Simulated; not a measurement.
# Cu2O4Ni2, LDA with spin-orbit coupling: a self-consistent calculation at fixed positions

Program: an electronic-structure code (development build), plane waves with its own PAW datasets. The cell is a known structure type with other elements put in, then strained and with its atoms displaced. It was generated, and needn't be a real material.

## Input

Lengths are in Å, energies in eV and positions fractional. Keys for the starting density, mixing and convergence are left out.

```yaml
crystal:
  lattice:
    - [2.929509, -0.001662, -0.029336]
    - [-1.466194, 2.560433, 0.020321]
    - [-0.112453, 0.025019, 11.060635]
  atoms:
    - { symbol: Cu, position: [0.326803, 0.648824, 0.256077], spin: 1, spin_axis: [0.99995, -0.00057, -0.01001] }
    - { symbol: Cu, position: [0.66031, 0.333136, 0.75325], spin: 1, spin_axis: [0.99995, -0.00057, -0.01001] }
    - { symbol: O, position: [0.358126, 0.696626, 0.089676] }
    - { symbol: O, position: [0.671048, 0.350449, 0.589523] }
    - { symbol: O, position: [0.363668, 0.693543, 0.4104] }
    - { symbol: O, position: [0.672113, 0.288757, 0.912791] }
    - { symbol: Ni, position: [0.981067, 0.991446, 0.995868], spin: 2, spin_axis: [0.99995, -0.00057, -0.01001] }
    - { symbol: Ni, position: [0.976696, 0.012836, 0.499077], spin: 2, spin_axis: [0.99995, -0.00057, -0.01001] }
kpoints:
  mp_grid: { grid: [7, 7, 2], shift: [0.5, 0.5, 0.0] }
magnetization:
  noncollinear: true
  spin_orbit: true
scf:
  occupations: { method: fermi_dirac }
hamiltonian:
  pseudopotentials: { kind: paw_fr }
  xc: lda
basis:
  ecutwfc: 420
```

## Result

- Free energy: -26875.7095 eV per cell, -3359.4637 eV per atom (its zero depends on the PAW datasets)
- Energy extrapolated to zero smearing: -26875.6358 eV per cell
- Valence electrons: 98
- k-points at the start of the run: 98
- Spin: spinor wavefunctions
- Total spin moment of the cell: about (0.0, 0.0, 0.0) μB

Electrons near each atom are the smooth valence density's integral over a sphere (radii in Å: Cu 1.40, O 0.95, Ni 1.38). The spheres may overlap, only waves up to 11 Å⁻¹ are summed, and the values aren't ionic charges. The spin moments are the program's own, under a smooth weight round each atom that overlaps its neighbours', so an atom can show some of a neighbour's spin and they needn't add up to the total.

| Atom | Electrons | Spin moment (x, y, z), μB |
|---|---|---|
| Cu 1 | 19.32 | 0.00, 0.00, 0.00 |
| Cu 2 | 19.25 | 0.00, 0.00, 0.00 |
| O 3 | 5.62 | 0.13, -0.06, 0.03 |
| O 4 | 5.64 | -0.12, 0.07, -0.03 |
| O 5 | 5.74 | -0.12, 0.07, -0.03 |
| O 6 | 5.73 | 0.14, -0.06, 0.03 |
| Ni 7 | 18.54 | 0.55, -0.25, 0.10 |
| Ni 8 | 18.45 | -0.53, 0.28, -0.12 |

Long-wave Fourier components of the smooth valence density, as its integral over the cell times exp(-iG·r), in electrons:

| h k l | d, Å | Re | Im |
|---|---|---|---|
| 0 0 1 | 11.059 | -0.29 | 0.28 |
| 0 0 2 | 5.529 | 7.55 | 2.96 |
| 0 0 3 | 3.686 | 0.99 | 0.82 |
| 0 0 4 | 2.765 | 43.2 | -1.49 |
| 0 1 0 | 2.560 | 4.27 | -0.76 |
| 1 -1 0 | 2.543 | 3.87 | 4.36 |
| 1 0 0 | 2.541 | 2.55 | 3.61 |
| 0 1 1 | 2.496 | 30.7 | 1.63 |
| 0 1 -1 | 2.491 | -28.0 | -0.73 |
| 1 -1 -1 | 2.490 | -30.9 | -1.56 |
| 1 0 -1 | 2.485 | 29.6 | 0.27 |
| 1 0 1 | 2.468 | -29.1 | 0.37 |
| 1 -1 1 | 2.468 | 29.2 | -2.45 |
| 1 -1 -2 | 2.328 | 32.4 | 4.16 |

This state isn't known to be the ground state.
